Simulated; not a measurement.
# Pt3Se4Cs2, LDA with spin-orbit coupling: a self-consistent calculation at fixed positions

Program: an electronic-structure code (development build), plane waves with its own PAW datasets. The cell is a known structure type with other elements put in, then strained and with its atoms displaced. It was generated, and needn't be a real material.

## Input

Lengths are in Å, energies in eV and positions fractional. Keys for the starting density, mixing and convergence are left out.

```yaml
crystal:
  lattice:
    - [-5.626567, -0.078698, 3.168912]
    - [5.747052, 0.210142, 3.373679]
    - [0.2411, 7.068575, 3.411174]
  atoms:
    - { symbol: Pt, position: [0.996694, 0.984683, 0.007547] }
    - { symbol: Se, position: [0.714731, 0.063685, 0.223713] }
    - { symbol: Se, position: [0.269178, 0.950367, 0.772536] }
    - { symbol: Se, position: [0.94261, 0.265133, 0.763713] }
    - { symbol: Se, position: [0.044314, 0.712322, 0.241329] }
    - { symbol: Pt, position: [0.978245, 0.490062, 0.000567] }
    - { symbol: Pt, position: [0.506306, 0.004401, 0.008613] }
    - { symbol: Cs, position: [0.646135, 0.64403, 0.68449] }
    - { symbol: Cs, position: [0.339361, 0.329321, 0.318428] }
kpoints:
  mp_grid: { grid: [4, 4, 3], shift: [0.5, 0.5, 0.5] }
magnetization:
  noncollinear: true
  spin_orbit: true
scf:
  occupations: { method: fermi_dirac }
hamiltonian:
  pseudopotentials: { kind: paw_fr }
  xc: lda
basis:
  ecutwfc: 420
```

## Result

- Free energy: -69391.6907 eV per cell, -7710.1879 eV per atom (its zero depends on the PAW datasets)
- Energy extrapolated to zero smearing: -69391.6856 eV per cell
- Valence electrons: 136
- k-points at the start of the run: 24
- Spin: spinor wavefunctions, with every site's spin moment under 0.01 μB

Electrons near each atom are the smooth valence density's integral over a sphere (radii in Å: Pt 1.40, Se 1.40, Cs 1.40). The spheres may overlap, only waves up to 11 Å⁻¹ are summed, and the values aren't ionic charges.

| Atom | Electrons |
|---|---|
| Pt 1 | 17.07 |
| Se 2 | 15.35 |
| Se 3 | 15.15 |
| Se 4 | 15.10 |
| Se 5 | 15.14 |
| Pt 6 | 17.02 |
| Pt 7 | 17.11 |
| Cs 8 | 6.68 |
| Cs 9 | 6.68 |

Long-wave Fourier components of the smooth valence density, as its integral over the cell times exp(-iG·r), in electrons:

| h k l | d, Å | Re | Im |
|---|---|---|---|
| 0 0 1 | 6.992 | 49.7 | -1.62 |
| 1 -1 0 | 5.678 | -30.2 | -3.59 |
| 0 1 1 | 5.434 | 30.1 | -0.20 |
| 0 1 0 | 5.212 | 29.8 | -1.93 |
| 1 0 1 | 5.199 | 28.2 | 4.25 |
| 1 0 0 | 5.169 | 29.6 | 3.47 |
| 1 -1 -1 | 4.520 | -20.2 | -4.32 |
| 1 -1 1 | 4.304 | -21.8 | 1.67 |
| 0 1 2 | 3.732 | 4.00 | -1.10 |
| 1 0 2 | 3.593 | 7.81 | 3.36 |
| 1 0 -1 | 3.563 | 5.18 | 2.42 |
| 0 1 -1 | 3.521 | 7.83 | -0.70 |
| 0 0 2 | 3.496 | -14.6 | -2.32 |
| 1 -2 -1 | 3.284 | -24.1 | -2.53 |

This state isn't known to be the ground state.
